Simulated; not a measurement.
# S4Ti2Cu2, PBE with spin-orbit coupling: a self-consistent calculation at fixed positions

Program: an electronic-structure code (development build), plane waves with its own PAW datasets. The cell is a known structure type with other elements put in, at an estimated volume. It was generated, and needn't be a real material.

## Input

Lengths are in Å, energies in eV and positions fractional. Keys for the starting density, mixing and convergence are left out.

```yaml
crystal:
  lattice:
    - [0.0, 5.396124, 0.0]
    - [5.396124, 0.0, 0.0]
    - [2.698062, 2.698062, -5.292509]
  atoms:
    - { symbol: S, position: [0.375, 0.395, 0.75] }
    - { symbol: S, position: [0.605, 0.125, 0.25] }
    - { symbol: S, position: [0.875, 0.855, 0.75] }
    - { symbol: S, position: [0.145, 0.625, 0.25] }
    - { symbol: Ti, position: [0.5, 0.5, 0.0], spin: 1, spin_axis: [0.0, 1.0, 0.0] }
    - { symbol: Ti, position: [0.25, 0.75, 0.5], spin: 1, spin_axis: [0.0, 1.0, 0.0] }
    - { symbol: Cu, position: [0.0, 0.0, 0.0], spin: 1, spin_axis: [0.0, 1.0, 0.0] }
    - { symbol: Cu, position: [0.75, 0.25, 0.5], spin: 1, spin_axis: [0.0, 1.0, 0.0] }
kpoints:
  mp_grid: { grid: [4, 4, 4], shift: [0.0, 0.0, 0.0] }
magnetization:
  noncollinear: true
  spin_orbit: true
scf:
  occupations: { method: fermi_dirac }
hamiltonian:
  pseudopotentials: { kind: paw_fr }
  xc: pbe
basis:
  ecutwfc: 420
```

## Result

- Free energy: -21864.8338 eV per cell, -2733.1042 eV per atom (its zero depends on the PAW datasets)
- Energy extrapolated to zero smearing: -21864.7391 eV per cell
- Valence electrons: 86
- k-points at the start of the run: 26
- Spin: spinor wavefunctions
- Total spin moment of the cell: about (0.0, 1.6, 0.0) μB

Electrons near each atom are the smooth valence density's integral over a sphere (radii in Å: S 1.32, Ti 1.40, Cu 1.40). The spheres may overlap, only waves up to 11 Å⁻¹ are summed, and the values aren't ionic charges. The spin moments are the program's own, under a smooth weight round each atom that overlaps its neighbours', so an atom can show some of a neighbour's spin and they needn't add up to the total.

| Atom | Electrons | Spin moment (x, y, z), μB |
|---|---|---|
| S 1 | 5.59 | 0.00, 0.02, 0.00 |
| S 2 | 5.59 | 0.00, 0.02, 0.00 |
| S 3 | 5.59 | 0.00, 0.02, 0.00 |
| S 4 | 5.59 | 0.00, 0.02, 0.00 |
| Ti 5 | 11.35 | 0.00, 0.58, 0.00 |
| Ti 6 | 11.35 | 0.00, 0.58, 0.00 |
| Cu 7 | 18.51 | 0.00, 0.00, 0.00 |
| Cu 8 | 18.51 | 0.00, 0.00, 0.00 |

Long-wave Fourier components of the smooth valence density, as its integral over the cell times exp(-iG·r), in electrons:

| h k l | d, Å | Re | Im |
|---|---|---|---|
| 0 1 0 | 4.808 | 6.57 | -6.57 |
| 0 1 1 | 4.808 | 6.57 | 6.57 |
| 1 0 0 | 4.808 | 6.57 | 6.57 |
| 1 0 1 | 4.808 | 6.57 | -6.57 |
| 1 1 0 | 3.095 | 44.4 | 11.1 |
| 1 1 2 | 3.095 | 44.4 | -11.1 |
| 1 -1 1 | 3.095 | 44.4 | 11.1 |
| 1 -1 -1 | 3.095 | 44.4 | -11.1 |
| 0 1 2 | 2.953 | 7.72 | -7.72 |
| 0 1 -1 | 2.953 | 7.72 | 7.72 |
| 1 0 2 | 2.953 | 7.72 | 7.72 |
| 1 0 -1 | 2.953 | 7.72 | -7.72 |
| 0 2 1 | 2.698 | 32.6 | 0.00 |
| 2 0 1 | 2.698 | 32.6 | 0.00 |

This state isn't known to be the ground state.
